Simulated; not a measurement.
# La2Se4V2O2, PBE: a self-consistent calculation at fixed positions

Program: an electronic-structure code (development build), plane waves with its own PAW datasets. The cell is strained, with displaced atoms. It was generated, and needn't be a real material.

## Input

Lengths are in Å, energies in eV and positions fractional. Keys for the starting density, mixing and convergence are left out.

```yaml
crystal:
  lattice:
    - [-0.021368, 3.827918, 0.013471]
    - [5.872892, -1.946161, 0.023505]
    - [-0.015305, -0.029402, -8.237095]
  atoms:
    - { symbol: La, position: [0.157023, 0.44706, 0.782917] }
    - { symbol: La, position: [0.810642, 0.559879, 0.218492] }
    - { symbol: Se, position: [0.007899, 0.909003, 0.820802] }
    - { symbol: Se, position: [0.062923, 0.099781, 0.185271] }
    - { symbol: Se, position: [0.636949, 0.282217, 0.532734] }
    - { symbol: Se, position: [0.353066, 0.744934, 0.44526] }
    - { symbol: V, position: [0.465515, 0.991925, 0.980543] }
    - { symbol: V, position: [0.960872, 0.981469, 0.47443] }
    - { symbol: O, position: [0.643962, 0.318737, 0.950569] }
    - { symbol: O, position: [0.338873, 0.666129, 0.072593] }
kpoints:
  mp_grid: { grid: [5, 3, 3], shift: [0.0, 0.5, 0.0] }
magnetization:
  spin_polarized: false
scf:
  occupations: { method: gaussian, width: 0.0627 }
  lower_state_search: "off"
hamiltonian:
  pseudopotentials: { kind: paw }
  xc: pbe
basis:
  ecutwfc: 420
```

## Result

- Free energy: -41346.9399 eV per cell, -4134.6940 eV per atom (its zero depends on the PAW datasets)
- Energy extrapolated to zero smearing: -41346.9247 eV per cell
- Valence electrons: 124
- k-points at the start of the run: 23
- Spin: not polarised

Electrons near each atom are the smooth valence density's integral over a sphere (radii in Å: La 1.40, Se 1.40, V 1.40, O 0.95). The spheres may overlap, only waves up to 11 Å⁻¹ are summed, and the values aren't ionic charges.

| Atom | Electrons |
|---|---|
| La 1 | 8.24 |
| La 2 | 8.35 |
| Se 3 | 15.39 |
| Se 4 | 15.18 |
| Se 5 | 15.19 |
| Se 6 | 15.36 |
| V 7 | 12.75 |
| V 8 | 12.27 |
| O 9 | 5.67 |
| O 10 | 5.68 |

Long-wave Fourier components of the smooth valence density, as its integral over the cell times exp(-iG·r), in electrons:

| h k l | d, Å | Re | Im |
|---|---|---|---|
| 0 0 1 | 8.237 | -2.01 | -3.58 |
| 0 1 0 | 5.862 | 22.5 | 1.61 |
| 0 1 -1 | 4.792 | 3.26 | -0.70 |
| 0 1 1 | 4.760 | 7.07 | -1.00 |
| 0 0 2 | 4.118 | 20.1 | 8.24 |
| 1 -1 0 | 3.651 | -1.08 | -6.91 |
| 1 0 0 | 3.627 | 7.28 | -5.28 |
| 0 1 -2 | 3.381 | 22.5 | -7.67 |
| 0 1 2 | 3.359 | -8.26 | 6.64 |
| 1 -1 -1 | 3.343 | -5.04 | 1.08 |
| 1 -1 1 | 3.332 | 9.62 | -6.22 |
| 1 0 -1 | 3.330 | 4.60 | -6.04 |
| 1 0 1 | 3.308 | -0.83 | -6.05 |
| 0 2 0 | 2.931 | 4.10 | 5.19 |

This state isn't known to be the ground state.
